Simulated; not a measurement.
# B2C4N2, r2SCAN: a self-consistent calculation at fixed positions

Program: an electronic-structure code (development build), plane waves with its own PAW datasets. The cell is strained, with displaced atoms. It was generated, and needn't be a real material.

## Input

Lengths are in Å, energies in eV and positions fractional. Keys for the starting density, mixing and convergence are left out.

```yaml
crystal:
  lattice:
    - [2.510326, 2.51088, -0.014458]
    - [-2.489346, 2.489686, 0.038883]
    - [-0.037844, 0.017506, 3.620187]
  atoms:
    - { symbol: B, position: [0.762297, 0.277691, 0.086107] }
    - { symbol: B, position: [0.253994, 0.708728, 0.135763] }
    - { symbol: C, position: [0.991886, 0.020297, 0.880708] }
    - { symbol: C, position: [0.502855, 0.479927, 0.834959] }
    - { symbol: C, position: [0.209159, 0.23648, 0.668966] }
    - { symbol: C, position: [0.741658, 0.764187, 0.627076] }
    - { symbol: "N", position: [0.49253, 0.021049, 0.406773] }
    - { symbol: "N", position: [0.020588, 0.531931, 0.369803] }
kpoints:
  mp_grid: { grid: [5, 5, 5], shift: [0.0, 0.5, 0.5] }
magnetization:
  spin_polarized: false
scf:
  occupations: { method: fermi_dirac, width: 0.0233 }
  lower_state_search: "off"
hamiltonian:
  pseudopotentials: { kind: paw }
  xc: r2scan
basis:
  ecutwfc: 500
```

## Result

- Free energy: -2086.9485 eV per cell, -260.8686 eV per atom (its zero depends on the PAW datasets)
- Energy extrapolated to zero smearing: -2086.9485 eV per cell
- Valence electrons: 32
- k-points at the start of the run: 63
- Spin: not polarised

Electrons near each atom are the smooth valence density's integral over a sphere (radii in Å: B 1.15, C 1.06, N 1.02). The spheres may overlap, only waves up to 11 Å⁻¹ are summed, and the values aren't ionic charges.

| Atom | Electrons |
|---|---|
| B 1 | 4.34 |
| B 2 | 4.47 |
| C 3 | 5.11 |
| C 4 | 4.94 |
| C 5 | 4.86 |
| C 6 | 4.63 |
| N 7 | 5.37 |
| N 8 | 5.55 |

Long-wave Fourier components of the smooth valence density, as the integral over the cell of the density times exp(-iG·r), in electrons:

| h k l | d, Å | Re | Im |
|---|---|---|---|
| 0 0 1 | 3.619 | -2.55 | 1.50 |
| 1 0 0 | 3.550 | 0.54 | -0.40 |
| 0 1 0 | 3.520 | -0.17 | -0.50 |
| 0 1 1 | 2.551 | 0.64 | -0.34 |
| 1 0 -1 | 2.545 | 1.27 | 0.83 |
| 1 0 1 | 2.525 | 0.28 | -0.28 |
| 1 1 0 | 2.500 | -2.80 | 0.67 |
| 1 -1 0 | 2.499 | -0.20 | 0.07 |
| 0 1 -1 | 2.496 | -1.61 | -1.64 |
| 1 -1 -1 | 2.077 | 3.38 | -7.70 |
| 1 1 1 | 2.067 | 8.64 | 1.76 |
| 1 1 -1 | 2.048 | 6.55 | -2.81 |
| 1 -1 1 | 2.037 | 2.18 | 8.09 |
| 0 0 2 | 1.810 | -0.31 | 3.02 |

This state isn't known to be the ground state.
